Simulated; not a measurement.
# TaI, r2SCAN: a self-consistent calculation at fixed positions

Program: an electronic-structure code (development build), plane waves with its own PAW datasets. The cell is a known structure type with other elements put in, then strained and with its atoms displaced. It was generated, and needn't be a real material.

## Input

Lengths are in Å, energies in eV and positions fractional. Keys for the starting density, mixing and convergence are left out.

```yaml
crystal:
  lattice:
    - [0.021588, 3.184011, 3.120055]
    - [3.102661, 0.061189, 3.080454]
    - [3.161098, 3.202847, 0.002752]
  atoms:
    - { symbol: Ta, position: [0.975808, 0.001646, 0.024123] }
    - { symbol: I, position: [0.504194, 0.528236, 0.488706] }
kpoints:
  mp_grid: { grid: [5, 5, 5], shift: [0.5, 0.5, 0.0] }
magnetization:
  spin_polarized: false
scf:
  occupations: { method: fermi_dirac }
  lower_state_search: "off"
hamiltonian:
  pseudopotentials: { kind: paw }
  xc: r2scan
basis:
  ecutwfc: 500
```

## Result

- Free energy: -17468.1261 eV per cell, -8734.0631 eV per atom (its zero depends on the PAW datasets)
- Energy extrapolated to zero smearing: -17468.0578 eV per cell
- Valence electrons: 30
- k-points at the start of the run: 63
- Spin: not polarised

Electrons near each atom are the smooth valence density's integral over a sphere (radii in Å: Ta 1.40, I 1.40). The spheres may overlap, only waves up to 11 Å⁻¹ are summed, and the values aren't ionic charges.

| Atom | Electrons |
|---|---|
| Ta 1 | 10.82 |
| I 2 | 15.04 |

Long-wave Fourier components of the smooth valence density, as its integral over the cell times exp(-iG·r), in electrons:

| h k l | d, Å | Re | Im |
|---|---|---|---|
| 1 1 1 | 3.643 | -3.62 | 1.48 |
| 0 0 1 | 3.639 | -3.79 | -2.05 |
| 1 0 0 | 3.611 | -3.79 | 1.52 |
| 0 1 0 | 3.550 | -3.51 | 1.96 |
| 1 0 1 | 3.162 | 17.3 | 0.47 |
| 0 1 1 | 3.120 | 17.0 | -2.19 |
| 1 1 0 | 3.099 | 16.7 | -1.13 |
| 1 1 2 | 2.250 | 11.8 | -1.16 |
| 2 1 1 | 2.228 | 11.6 | -0.55 |
| 1 0 -1 | 2.212 | 11.3 | 0.56 |
| 0 1 -1 | 2.198 | 11.2 | -1.18 |
| 1 -1 0 | 2.193 | 11.3 | 1.77 |
| 1 2 1 | 2.185 | 11.0 | -2.28 |
| 2 1 2 | 1.919 | -2.87 | 0.55 |

This state isn't known to be the ground state.
